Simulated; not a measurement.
# Cs3Au3Bi2, PBE: a self-consistent calculation at fixed positions

Program: an electronic-structure code (development build), plane waves with its own PAW datasets. The cell is a known structure type with other elements put in, then strained and with its atoms displaced. It was generated, and needn't be a real material.

## Input

Lengths are in Å, energies in eV and positions fractional. Keys for the starting density, mixing and convergence are left out.

```yaml
crystal:
  lattice:
    - [3.309961, 5.734552, -0.007369]
    - [-3.357991, 5.762282, -0.040403]
    - [-3.304912, 1.899051, 7.51994]
  atoms:
    - { symbol: Cs, position: [0.559455, 0.940008, 0.563718] }
    - { symbol: Cs, position: [0.067377, 0.855584, 0.256845] }
    - { symbol: Cs, position: [0.921967, 0.149818, 0.736399] }
    - { symbol: Au, position: [0.503329, 0.514926, 0.012561] }
    - { symbol: Au, position: [0.041128, 0.497422, 0.992954] }
    - { symbol: Au, position: [0.512916, 0.987065, 0.984492] }
    - { symbol: Bi, position: [0.180189, 0.596854, 0.691027] }
    - { symbol: Bi, position: [0.724601, 0.47413, 0.238443] }
kpoints:
  mp_grid: { grid: [3, 4, 3], shift: [0.5, 0.0, 0.0] }
magnetization:
  spin_polarized: false
scf:
  occupations: { method: fermi_dirac }
  lower_state_search: "off"
hamiltonian:
  pseudopotentials: { kind: paw }
  xc: pbe
basis:
  ecutwfc: 420
```

## Result

- Free energy: -81253.5396 eV per cell, -10156.6924 eV per atom (its zero depends on the PAW datasets)
- Energy extrapolated to zero smearing: -81253.5380 eV per cell
- Valence electrons: 114
- k-points at the start of the run: 19
- Spin: not polarised

Electrons near each atom are the smooth valence density's integral over a sphere (radii in Å: Cs 1.40, Au 1.40, Bi 1.40). The spheres may overlap, only waves up to 11 Å⁻¹ are summed, and the values aren't ionic charges.

| Atom | Electrons |
|---|---|
| Cs 1 | 6.70 |
| Cs 2 | 6.72 |
| Cs 3 | 6.72 |
| Au 4 | 18.07 |
| Au 5 | 17.78 |
| Au 6 | 17.71 |
| Bi 7 | 12.97 |
| Bi 8 | 13.24 |

Long-wave Fourier components of the smooth valence density, as its integral over the cell times exp(-iG·r), in electrons:

| h k l | d, Å | Re | Im |
|---|---|---|---|
| 0 0 1 | 7.544 | 41.0 | 3.13 |
| 0 1 1 | 5.591 | -18.9 | 4.88 |
| 1 1 0 | 5.582 | -5.22 | 2.73 |
| 1 0 0 | 5.576 | -8.18 | 1.08 |
| 0 1 0 | 5.180 | -24.8 | 9.50 |
| 1 0 -1 | 5.115 | -29.6 | -4.42 |
| 1 1 1 | 5.108 | -28.4 | -10.5 |
| 1 1 -1 | 4.049 | 4.54 | 4.06 |
| 1 0 1 | 4.041 | 1.11 | 4.47 |
| 0 1 2 | 4.021 | 3.27 | 8.41 |
| 0 0 2 | 3.772 | 18.5 | -9.89 |
| 0 1 -1 | 3.588 | -14.3 | -6.34 |
| 1 0 -2 | 3.548 | -21.6 | -4.71 |
| 1 1 2 | 3.542 | -22.7 | -1.33 |

This state isn't known to be the ground state.
